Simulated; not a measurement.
# Dy2Ag4In2, PBE: a self-consistent calculation at fixed positions

Program: an electronic-structure code (development build), plane waves with its own PAW datasets. The cell is a slab in vacuum. It was generated, and needn't be a real material.

## Input

Lengths are in Å, energies in eV and positions fractional. Keys for the starting density, mixing and convergence are left out.

```yaml
crystal:
  lattice:
    - [4.794704, 0.0, 0.0]
    - [2.461472, -4.150526, 0.0]
    - [0.0, 0.0, 23.83180202]
  atoms:
    - { symbol: Dy, position: [0.084133, 0.149053, 0.40241131], spin: 5.0 }
    - { symbol: Dy, position: [0.4137, 0.481749, 0.55942462], spin: -5.0 }
    - { symbol: Ag, position: [0.441777, 0.467432, 0.43784858], spin: 0.0 }
    - { symbol: Ag, position: [0.75183, 0.821774, 0.60933874], spin: 0.0 }
    - { symbol: Ag, position: [0.779471, 0.787075, 0.35666627], spin: 0.0 }
    - { symbol: Ag, position: [0.126697, 0.103217, 0.52445674], spin: 0.0 }
    - { symbol: In, position: [0.732838, 0.841816, 0.48925496], spin: 0.0 }
    - { symbol: In, position: [0.114946, 0.168924, 0.64333373], spin: 0.0 }
kpoints:
  mp_grid: { grid: [5, 4, 1], shift: [0.0, 0.0, 0.0] }
magnetization:
  spin_polarized: true
scf:
  occupations: { method: fermi_dirac }
hamiltonian:
  pseudopotentials: { kind: paw }
  xc: pbe
efield:
  axis: 3
  dipole_correction: true
basis:
  ecutwfc: 420
```

## Result

- Free energy: -62767.9613 eV per cell, -7845.9952 eV per atom (its zero depends on the PAW datasets)
- Energy extrapolated to zero smearing: -62767.7619 eV per cell
- Valence electrons: 142
- k-points at the start of the run: 11
- Spin: collinear
- Total spin moment of the cell: about 0.0 μB

Electrons near each atom are the smooth valence density's integral over a sphere (radii in Å: Dy 1.40, Ag 1.40, In 1.40). The spheres may overlap, only waves up to 11 Å⁻¹ are summed, and the values aren't ionic charges. The spin moments are the program's own, from other spheres that don't overlap.

| Atom | Electrons | Spin moment, μB |
|---|---|---|
| Dy 1 | 17.87 | 4.58 |
| Dy 2 | 17.95 | -4.63 |
| Ag 3 | 18.19 | 0.01 |
| Ag 4 | 18.16 | -0.01 |
| Ag 5 | 18.03 | 0.01 |
| Ag 6 | 18.31 | 0.00 |
| In 7 | 11.61 | 0.00 |
| In 8 | 11.42 | -0.01 |

Long-wave Fourier components of the smooth valence density, as its integral over the cell times exp(-iG·r), in electrons:

| h k l | d, Å | Re | Im |
|---|---|---|---|
| 0 0 1 | 23.832 | -118 | -2.07 |
| 0 0 2 | 11.916 | 60.2 | 1.86 |
| 0 0 3 | 7.944 | -2.47 | 1.11 |
| 0 0 4 | 5.958 | -28.0 | -5.19 |
| 0 0 5 | 4.766 | 26.4 | 8.11 |
| 1 1 0 | 4.180 | -9.67 | -4.57 |
| 0 1 0 | 4.151 | 10.9 | 2.02 |
| 1 0 0 | 4.124 | 5.43 | 1.56 |
| 1 1 1 | 4.117 | 4.08 | 3.44 |
| 1 1 -1 | 4.117 | 1.16 | 3.19 |
| 0 1 1 | 4.089 | -3.01 | 2.51 |
| 0 1 -1 | 4.089 | -10.5 | -0.69 |
| 1 0 1 | 4.064 | 4.40 | 1.06 |
| 1 0 -1 | 4.064 | -6.76 | 4.35 |

This state isn't known to be the ground state. An open f shell has many self-consistent states, and a run often ends in a higher one.
